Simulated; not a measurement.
# O8Bi4Cl4Cd4, r2SCAN: a self-consistent calculation at fixed positions

Program: an electronic-structure code (development build), plane waves with its own PAW datasets. The cell is a crystal's, with a point defect. It was generated, and needn't be a real material.

## Input

Lengths are in Å, energies in eV and positions fractional. Keys for the starting density, mixing and convergence are left out.

```yaml
crystal:
  lattice:
    - [7.980333, 4.301247, -0.145219]
    - [0.059913, 8.492677, -0.171466]
    - [-1.315475, -0.131722, 5.969963]
  atoms:
    - { symbol: O, position: [0.86309, 0.203768, 0.497946] }
    - { symbol: O, position: [0.878961, 0.704894, 0.545684] }
    - { symbol: O, position: [0.145835, 0.282649, 0.493977] }
    - { symbol: O, position: [0.141605, 0.824124, 0.483503] }
    - { symbol: O, position: [0.387217, 0.426343, 0.541733] }
    - { symbol: O, position: [0.406439, 0.944274, 0.540306] }
    - { symbol: O, position: [0.58502, 0.046554, 0.4692] }
    - { symbol: O, position: [0.623092, 0.55496, 0.448897] }
    - { symbol: Bi, position: [0.812605, 0.458478, 0.033426] }
    - { symbol: Cl, position: [0.848507, 0.943201, 0.081659] }
    - { symbol: Cl, position: [0.188486, 0.077811, 0.931408] }
    - { symbol: Cl, position: [0.188007, 0.528408, 0.981224] }
    - { symbol: Cd, position: [0.907228, 0.423959, 0.652979] }
    - { symbol: Cd, position: [0.871121, 0.958104, 0.671019] }
    - { symbol: Cd, position: [0.072668, 0.069727, 0.334518] }
    - { symbol: Cd, position: [0.090209, 0.591588, 0.302213] }
    - { symbol: Bi, position: [0.600973, 0.342787, 0.328986] }
    - { symbol: Cl, position: [0.596807, 0.809558, 0.308119] }
    - { symbol: Bi, position: [0.377457, 0.236823, 0.65305] }
    - { symbol: Bi, position: [0.411909, 0.709879, 0.703886] }
kpoints:
  mp_grid: { grid: [3, 3, 3], shift: [0.5, 0.0, 0.5] }
magnetization:
  spin_polarized: false
scf:
  occupations: { method: cold, width: 0.0572 }
  lower_state_search: "off"
hamiltonian:
  pseudopotentials: { kind: paw }
  xc: r2scan
basis:
  ecutwfc: 500
```

## Result

- Free energy: -91589.3030 eV per cell, -4579.4651 eV per atom (its zero depends on the PAW datasets)
- Energy extrapolated to zero smearing: -91589.3034 eV per cell
- Valence electrons: 216
- k-points at the start of the run: 14
- Spin: not polarised

Electrons near each atom are the smooth valence density's integral over a sphere (radii in Å: O 0.95, Bi 1.40, Cl 1.28, Cd 1.40). The spheres may overlap, only waves up to 11 Å⁻¹ are summed, and the values aren't ionic charges.

| Atom | Electrons |
|---|---|
| O 1 | 5.70 |
| O 2 | 5.45 |
| O 3 | 5.69 |
| O 4 | 5.60 |
| O 5 | 5.84 |
| O 6 | 5.49 |
| O 7 | 5.47 |
| O 8 | 5.66 |
| Bi 9 | 12.79 |
| Cl 10 | 6.21 |
| Cl 11 | 6.15 |
| Cl 12 | 6.29 |
| Cd 13 | 18.75 |
| Cd 14 | 18.54 |
| Cd 15 | 18.73 |
| Cd 16 | 18.64 |
| Bi 17 | 12.88 |
| Cl 18 | 5.91 |
| Bi 19 | 13.33 |
| Bi 20 | 12.54 |

Long-wave Fourier components of the smooth valence density, as its integral over the cell times exp(-iG·r), in electrons:

| h k l | d, Å | Re | Im |
|---|---|---|---|
| 1 0 0 | 7.751 | 34.6 | 5.77 |
| 1 1 0 | 7.459 | 6.31 | -4.97 |
| 0 1 0 | 7.429 | -9.97 | -10.8 |
| 0 0 1 | 5.956 | -67.2 | 2.06 |
| 1 0 -1 | 5.330 | 4.55 | 12.6 |
| 1 1 -1 | 5.016 | -8.03 | 4.65 |
| 0 1 1 | 4.817 | -8.30 | 12.4 |
| 0 1 -1 | 4.494 | -9.19 | 2.22 |
| 2 1 0 | 4.423 | 6.07 | 5.26 |
| 1 -1 0 | 4.404 | 1.35 | -4.36 |
| 1 1 1 | 4.361 | 0.87 | -13.4 |
| 1 0 1 | 4.285 | -4.21 | -6.08 |
| 1 2 0 | 4.243 | 5.14 | 8.46 |
| 2 1 -1 | 3.976 | -1.69 | 11.0 |

This state isn't known to be the ground state.
